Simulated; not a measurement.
# Zn4Cd2O6, r2SCAN: a self-consistent calculation at fixed positions

Program: an electronic-structure code (development build), plane waves with its own PAW datasets. The cell is a crystal's, with a point defect. It was generated, and needn't be a real material.

## Input

Lengths are in Å, energies in eV and positions fractional. Keys for the starting density, mixing and convergence are left out.

```yaml
crystal:
  lattice:
    - [2.735608, 5.108379, 0.060177]
    - [-2.672335, 5.071848, -0.072439]
    - [0.143652, -0.007669, 6.256467]
  atoms:
    - { symbol: Zn, position: [0.008128, 0.007973, 0.232458] }
    - { symbol: Zn, position: [0.999685, 0.010218, 0.765256] }
    - { symbol: Cd, position: [0.676969, 0.667424, 0.511606] }
    - { symbol: Cd, position: [0.341846, 0.332347, 0.499856] }
    - { symbol: Zn, position: [0.499908, 0.504388, 0.007488] }
    - { symbol: Zn, position: [0.486848, 0.003301, 0.005792] }
    - { symbol: O, position: [0.60705, 0.390905, 0.69144] }
    - { symbol: O, position: [0.995329, 0.615407, 0.687643] }
    - { symbol: O, position: [0.383854, 0.997063, 0.700723] }
    - { symbol: O, position: [0.007485, 0.372, 0.309902] }
    - { symbol: O, position: [0.378223, 0.61178, 0.30711] }
    - { symbol: O, position: [0.617104, 0.997754, 0.306406] }
kpoints:
  mp_grid: { grid: [4, 4, 3], shift: [0.5, 0.5, 0.5] }
magnetization:
  spin_polarized: false
scf:
  occupations: { method: gaussian, width: 0.0613 }
  lower_state_search: "off"
hamiltonian:
  pseudopotentials: { kind: paw }
  xc: r2scan
basis:
  ecutwfc: 500
```

## Result

- Free energy: -33242.6869 eV per cell, -2770.2239 eV per atom (its zero depends on the PAW datasets)
- Energy extrapolated to zero smearing: -33242.6820 eV per cell
- Valence electrons: 124
- k-points at the start of the run: 24
- Spin: not polarised

Electrons near each atom are the smooth valence density's integral over a sphere (radii in Å: Zn 1.40, Cd 1.40, O 0.95). The spheres may overlap, only waves up to 11 Å⁻¹ are summed, and the values aren't ionic charges.

| Atom | Electrons |
|---|---|
| Zn 1 | 10.99 |
| Zn 2 | 10.93 |
| Cd 3 | 19.21 |
| Cd 4 | 19.23 |
| Zn 5 | 11.23 |
| Zn 6 | 11.09 |
| O 7 | 5.62 |
| O 8 | 5.58 |
| O 9 | 5.64 |
| O 10 | 5.56 |
| O 11 | 5.62 |
| O 12 | 5.63 |

Long-wave Fourier components of the smooth valence density, as its integral over the cell times exp(-iG·r), in electrons:

| h k l | d, Å | Re | Im |
|---|---|---|---|
| 0 0 1 | 6.251 | -24.2 | 0.43 |
| 1 1 0 | 5.090 | -2.42 | -1.52 |
| 1 0 0 | 4.798 | -21.7 | -0.81 |
| 0 1 0 | 4.747 | -1.90 | -1.14 |
| 1 1 -1 | 3.953 | 18.6 | -1.36 |
| 1 1 1 | 3.941 | 20.5 | -3.02 |
| 1 0 1 | 3.884 | -1.75 | -1.78 |
| 0 1 -1 | 3.861 | 20.8 | 0.68 |
| 1 0 -1 | 3.733 | 1.67 | -1.64 |
| 0 1 1 | 3.704 | 17.8 | -0.62 |
| 0 0 2 | 3.126 | 6.64 | -3.48 |
| 2 1 0 | 2.891 | 29.9 | -4.07 |
| 1 2 0 | 2.857 | 13.3 | -4.01 |
| 1 -1 0 | 2.702 | 30.1 | -1.12 |

This state isn't known to be the ground state.
